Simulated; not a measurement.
# SbRu2Si2, a composed functional: a self-consistent calculation at fixed positions

Program: an electronic-structure code (development build), plane waves with its own PAW datasets. The cell is a known structure type with other elements put in, at an estimated volume. It was generated, and needn't be a real material.

## Input

Lengths are in Å, energies in eV and positions fractional. Keys for the starting density, mixing and convergence are left out.

```yaml
crystal:
  lattice:
    - [0.0, 4.011388, 0.0]
    - [4.011388, 0.0, 0.0]
    - [2.005694, 2.005694, -4.905283]
  atoms:
    - { symbol: Sb, position: [0.0, 0.0, 0.0] }
    - { symbol: Ru, position: [0.75, 0.25, 0.5] }
    - { symbol: Ru, position: [0.25, 0.75, 0.5] }
    - { symbol: Si, position: [0.375, 0.375, 0.25] }
    - { symbol: Si, position: [0.625, 0.625, 0.75] }
kpoints:
  mp_grid: { grid: [5, 5, 4], shift: [0.0, 0.0, 0.5] }
magnetization:
  spin_polarized: false
scf:
  occupations: { method: gaussian, width: 0.1463 }
  lower_state_search: "off"
hamiltonian:
  pseudopotentials: { kind: paw }
  xc: { exchange: { rpw86: 0.56, b88: 0.44 }, correlation: vwn5 }
basis:
  ecutwfc: 420
```

## Result

- Free energy: -19814.0859 eV per cell, -3962.8172 eV per atom (its zero depends on the PAW datasets)
- Energy extrapolated to zero smearing: -19814.0621 eV per cell
- Valence electrons: 55
- k-points at the start of the run: 30
- Spin: not polarised

Electrons near each atom are the smooth valence density's integral over a sphere (radii in Å: Sb 1.40, Ru 1.40, Si 1.40). The spheres may overlap, only waves up to 11 Å⁻¹ are summed, and the values aren't ionic charges.

| Atom | Electrons |
|---|---|
| Sb 1 | 13.01 |
| Ru 2 | 15.62 |
| Ru 3 | 15.62 |
| Si 4 | 4.11 |
| Si 5 | 4.11 |

Long-wave Fourier components of the smooth valence density, as its integral over the cell times exp(-iG·r), in electrons:

| h k l | d, Å | Re | Im |
|---|---|---|---|
| 0 0 1 | 4.905 | -14.4 | 0.00 |
| 0 1 0 | 3.713 | 7.77 | 0.00 |
| 0 1 1 | 3.713 | 7.77 | 0.00 |
| 1 0 0 | 3.713 | 7.77 | 0.00 |
| 1 0 1 | 3.713 | 7.77 | 0.00 |
| 1 1 1 | 2.837 | -8.10 | 0.00 |
| 1 -1 0 | 2.837 | -8.12 | 0.00 |
| 0 1 2 | 2.535 | 8.57 | 0.00 |
| 0 1 -1 | 2.535 | 8.57 | 0.00 |
| 1 0 2 | 2.535 | 8.57 | 0.00 |
| 1 0 -1 | 2.535 | 8.57 | 0.00 |
| 1 1 0 | 2.455 | 23.1 | 0.00 |
| 1 1 2 | 2.455 | 23.1 | 0.00 |
| 1 -1 1 | 2.455 | 23.1 | 0.00 |

This state isn't known to be the ground state.
